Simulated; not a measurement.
# Y2, a composed functional: a self-consistent calculation at fixed positions

Program: an electronic-structure code (development build), plane waves with its own PAW datasets. The cell is a known structure type with other elements put in, then strained and with its atoms displaced. It was generated, and needn't be a real material.

## Input

Lengths are in Å, energies in eV and positions fractional. Keys for the starting density, mixing and convergence are left out.

```yaml
crystal:
  lattice:
    - [1.856448, 3.22562, -0.079986]
    - [-1.836097, 3.21387, -0.051829]
    - [-0.044727, -0.120889, 5.842664]
  atoms:
    - { symbol: "Y", position: [0.336034, 0.337996, 0.250366] }
    - { symbol: "Y", position: [0.680749, 0.656004, 0.755989] }
kpoints:
  mp_grid: { grid: [6, 6, 3], shift: [0.5, 0.5, 0.0] }
magnetization:
  spin_polarized: false
scf:
  occupations: { method: fermi_dirac }
  lower_state_search: "off"
hamiltonian:
  pseudopotentials: { kind: paw }
  xc: { exchange: r2scan, correlation: pbe }
basis:
  ecutwfc: 500
```

## Result

- Free energy: -7718.4155 eV per cell, -3859.2078 eV per atom (its zero depends on the PAW datasets)
- Energy extrapolated to zero smearing: -7718.3488 eV per cell
- Valence electrons: 22
- k-points at the start of the run: 54
- Spin: not polarised

Electrons near each atom are the smooth valence density's integral over a sphere (radii in Å: Y 1.40). The spheres may overlap, only waves up to 11 Å⁻¹ are summed, and the values aren't ionic charges.

| Atom | Electrons |
|---|---|
| Y 1 | 8.75 |
| Y 2 | 8.75 |

Long-wave Fourier components of the smooth valence density, as its integral over the cell times exp(-iG·r), in electrons:

| h k l | d, Å | Re | Im |
|---|---|---|---|
| 0 0 1 | 5.838 | 0.31 | -0.01 |
| 1 1 0 | 3.218 | -5.42 | 0.18 |
| 1 0 0 | 3.211 | -5.18 | 0.27 |
| 0 1 0 | 3.194 | -5.94 | -0.11 |
| 0 0 2 | 2.919 | -9.94 | 0.40 |
| 1 1 -1 | 2.868 | -8.55 | 0.12 |
| 1 0 -1 | 2.854 | 8.45 | -0.28 |
| 0 1 -1 | 2.811 | 7.90 | 0.31 |
| 0 1 1 | 2.794 | -8.03 | 0.01 |
| 1 0 1 | 2.774 | -8.34 | 0.61 |
| 1 1 1 | 2.770 | 8.08 | -0.44 |
| 1 1 -2 | 2.208 | 3.31 | 0.02 |
| 1 0 -2 | 2.197 | 3.54 | -0.05 |
| 0 1 -2 | 2.163 | 3.93 | 0.23 |

This state isn't known to be the ground state.
